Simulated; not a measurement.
# Zr6Al2Fe, PBE: a self-consistent calculation at fixed positions

Program: an electronic-structure code (development build), plane waves with its own PAW datasets. The cell is strained, with displaced atoms. It was generated, and needn't be a real material.

## Input

Lengths are in Å, energies in eV and positions fractional. Keys for the starting density, mixing and convergence are left out.

```yaml
crystal:
  lattice:
    - [7.853412, 0.023676, -0.008039]
    - [-3.906202, 6.876909, 0.106481]
    - [-0.00341, 0.050193, 3.396312]
  atoms:
    - { symbol: Zr, position: [0.191641, 0.946452, 0.512214] }
    - { symbol: Zr, position: [0.750387, 0.716835, 0.480468] }
    - { symbol: Zr, position: [0.975744, 0.220702, 0.473185] }
    - { symbol: Al, position: [0.320662, 0.685463, 0.556571] }
    - { symbol: Al, position: [0.673308, 0.344622, 0.467564] }
    - { symbol: Fe, position: [0.015202, 0.033902, 0.986192] }
    - { symbol: Zr, position: [0.567377, 0.990441, 0.006025] }
    - { symbol: Zr, position: [0.401063, 0.396923, 0.015296] }
    - { symbol: Zr, position: [0.981437, 0.583287, 0.937911] }
kpoints:
  mp_grid: { grid: [3, 3, 5], shift: [0.0, 0.0, 0.0] }
magnetization:
  spin_polarized: false
scf:
  occupations: { method: tetrahedron }
  lower_state_search: "off"
hamiltonian:
  pseudopotentials: { kind: paw }
  xc: pbe
basis:
  ecutwfc: 420
```

## Result

- Free energy: -30659.3640 eV per cell, -3406.5960 eV per atom (its zero depends on the PAW datasets)
- Valence electrons: 94
- k-points at the start of the run: 23
- Spin: not polarised

Electrons near each atom are the smooth valence density's integral over a sphere (radii in Å: Zr 1.40, Al 1.40, Fe 1.40). The spheres may overlap, only waves up to 11 Å⁻¹ are summed, and the values aren't ionic charges.

| Atom | Electrons |
|---|---|
| Zr 1 | 10.26 |
| Zr 2 | 10.08 |
| Zr 3 | 10.26 |
| Al 4 | 2.27 |
| Al 5 | 2.32 |
| Fe 6 | 16.23 |
| Zr 7 | 9.95 |
| Zr 8 | 9.93 |
| Zr 9 | 10.18 |

Long-wave Fourier components of the smooth valence density, as its integral over the cell times exp(-iG·r), in electrons:

| h k l | d, Å | Re | Im |
|---|---|---|---|
| 0 1 0 | 6.886 | 15.1 | 0.00 |
| 1 0 0 | 6.840 | 19.2 | 0.23 |
| 1 -1 0 | 6.804 | 15.8 | -2.36 |
| 1 1 0 | 3.974 | 2.90 | -5.88 |
| 1 -2 0 | 3.953 | -7.96 | 8.09 |
| 2 -1 0 | 3.927 | 1.80 | -2.90 |
| 0 2 0 | 3.443 | 15.1 | -4.55 |
| 2 0 0 | 3.420 | 19.0 | -2.01 |
| 2 -2 0 | 3.402 | 16.5 | 0.59 |
| 0 0 1 | 3.395 | 10.0 | 1.45 |
| 0 1 1 | 3.082 | 0.68 | -5.42 |
| 1 -1 -1 | 3.058 | -0.15 | 4.16 |
| 1 0 1 | 3.057 | 0.45 | 0.28 |
| 1 0 -1 | 3.026 | -1.97 | -5.84 |

This state isn't known to be the ground state.
